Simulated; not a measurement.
# HgS4Cd, a composed functional: a self-consistent calculation at fixed positions

Program: an electronic-structure code (development build), plane waves with its own PAW datasets. The cell is strained, with displaced atoms. It was generated, and needn't be a real material.

## Input

Lengths are in Å, energies in eV and positions fractional. Keys for the starting density, mixing and convergence are left out.

```yaml
crystal:
  lattice:
    - [0.003956, -0.005812, 4.430936]
    - [5.871132, -5.890287, 2.228418]
    - [5.868888, 5.891999, -2.217928]
  atoms:
    - { symbol: Hg, position: [0.000933, 0.004898, 0.000107] }
    - { symbol: S, position: [0.42063, 0.012204, 0.284627] }
    - { symbol: S, position: [0.549899, 0.291868, 0.992006] }
    - { symbol: S, position: [0.15629, 0.988811, 0.71862] }
    - { symbol: S, position: [0.848171, 0.721758, 0.017198] }
    - { symbol: Cd, position: [0.745476, 0.496461, 0.500776] }
kpoints:
  mp_grid: { grid: [4, 2, 2], shift: [0.5, 0.5, 0.5] }
magnetization:
  spin_polarized: false
scf:
  occupations: { method: gaussian, width: 0.2005 }
  lower_state_search: "off"
hamiltonian:
  pseudopotentials: { kind: paw }
  xc: { exchange: r2scan, correlation: pbesol }
basis:
  ecutwfc: 500
```

## Result

- Free energy: -25742.0322 eV per cell, -4290.3387 eV per atom (its zero depends on the PAW datasets)
- Energy extrapolated to zero smearing: -25741.8029 eV per cell
- Valence electrons: 64
- k-points at the start of the run: 8
- Spin: not polarised

Electrons near each atom are the smooth valence density's integral over a sphere (radii in Å: Hg 1.40, S 1.32, Cd 1.40). The spheres may overlap, only waves up to 11 Å⁻¹ are summed, and the values aren't ionic charges.

| Atom | Electrons |
|---|---|
| Hg 1 | 18.37 |
| S 2 | 4.84 |
| S 3 | 4.82 |
| S 4 | 4.84 |
| S 5 | 4.82 |
| Cd 6 | 18.44 |

Long-wave Fourier components of the smooth valence density, as its integral over the cell times exp(-iG·r), in electrons:

| h k l | d, Å | Re | Im |
|---|---|---|---|
| 0 0 1 | 8.316 | 8.51 | -0.21 |
| 0 1 0 | 8.313 | 8.38 | -0.92 |
| 0 1 -1 | 5.888 | 30.7 | -0.03 |
| 0 1 1 | 5.870 | 30.8 | -0.11 |
| 0 0 2 | 4.158 | 31.6 | -0.47 |
| 0 2 0 | 4.157 | 31.7 | 0.33 |
| 1 1 -1 | 4.151 | 11.9 | 14.8 |
| 1 1 0 | 4.148 | 13.6 | -16.2 |
| 1 0 0 | 4.144 | 12.2 | 15.0 |
| 1 0 -1 | 4.143 | 13.1 | -15.6 |
| 0 1 -2 | 3.723 | -9.69 | -1.06 |
| 0 2 -1 | 3.723 | -7.10 | -1.30 |
| 0 1 2 | 3.714 | -7.21 | -0.46 |
| 0 2 1 | 3.713 | -9.45 | -0.73 |

This state isn't known to be the ground state.
